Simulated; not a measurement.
# Rb4Re2B4, ωPBEh: a self-consistent calculation at fixed positions

Program: an electronic-structure code (development build), plane waves with its own PAW datasets. The cell is a known structure type with other elements put in, then strained and with its atoms displaced. It was generated, and needn't be a real material.

## Input

Lengths are in Å, energies in eV and positions fractional. Keys for the starting density, mixing and convergence are left out.

```yaml
crystal:
  lattice:
    - [7.600554, 0.020397, -0.084754]
    - [0.020397, 7.768917, -0.249344]
    - [-0.045826, -0.134818, 4.136423]
  atoms:
    - { symbol: Rb, position: [0.208212, 0.707876, 0.506074] }
    - { symbol: Rb, position: [0.308561, 0.173562, 0.493493] }
    - { symbol: Rb, position: [0.821175, 0.319468, 0.512038] }
    - { symbol: Rb, position: [0.688189, 0.836818, 0.514866] }
    - { symbol: Re, position: [0.007906, 0.050452, 0.01649] }
    - { symbol: Re, position: [0.508591, 0.492093, 0.95193] }
    - { symbol: B, position: [0.37793, 0.917258, 0.032179] }
    - { symbol: B, position: [0.15039, 0.372057, 0.979893] }
    - { symbol: B, position: [0.576428, 0.09537, 0.991819] }
    - { symbol: B, position: [0.879412, 0.610562, 0.986492] }
kpoints:
  mp_grid: { grid: [1, 1, 3], shift: [0, 0, 0] }
magnetization:
  spin_polarized: false
scf:
  occupations: { method: cold, width: 0.1467 }
hamiltonian:
  pseudopotentials: { kind: paw }
  xc: wpbeh
basis:
  ecutwfc: 420
```

## Result

The hybrid ran on the mesh above. Its free energy and density were then corrected to a 3×3×4 mesh, by adding the change that a PBE run showed between the two meshes.

- Free energy: -35390.9605 eV per cell, -3539.0960 eV per atom (its zero depends on the PAW datasets)
- Valence electrons: 78
- k-points at the start of the run: 2
- Spin: not polarised

Electrons near each atom are the smooth valence density's integral over a sphere (radii in Å: Rb 1.40, Re 1.40, B 1.15). The spheres may overlap, only waves up to 11 Å⁻¹ are summed, and the values aren't ionic charges.

| Atom | Electrons |
|---|---|
| Rb 1 | 7.53 |
| Rb 2 | 7.61 |
| Rb 3 | 7.55 |
| Rb 4 | 7.53 |
| Re 5 | 13.09 |
| Re 6 | 13.05 |
| B 7 | 2.23 |
| B 8 | 2.11 |
| B 9 | 2.19 |
| B 10 | 2.04 |

Long-wave Fourier components of the smooth valence density, as its integral over the cell times exp(-iG·r), in electrons:

| h k l | d, Å | Re | Im |
|---|---|---|---|
| 0 1 0 | 7.757 | 2.28 | -5.11 |
| 1 0 0 | 7.599 | -1.17 | -1.47 |
| 1 1 0 | 5.440 | 14.2 | -6.00 |
| 1 -1 0 | 5.417 | 14.6 | 1.56 |
| 0 0 1 | 4.129 | 5.92 | 3.16 |
| 0 2 0 | 3.878 | 6.21 | -3.34 |
| 2 0 0 | 3.800 | 4.72 | -0.46 |
| 0 1 -1 | 3.747 | -0.93 | 0.51 |
| 1 0 -1 | 3.662 | 1.24 | 3.12 |
| 1 0 1 | 3.595 | -1.08 | -3.53 |
| 0 1 1 | 3.551 | -1.35 | -8.13 |
| 1 2 0 | 3.460 | -13.3 | -3.65 |
| 1 -2 0 | 3.449 | 6.78 | 7.43 |
| 2 1 0 | 3.418 | 7.34 | -5.47 |

This state isn't known to be the ground state.
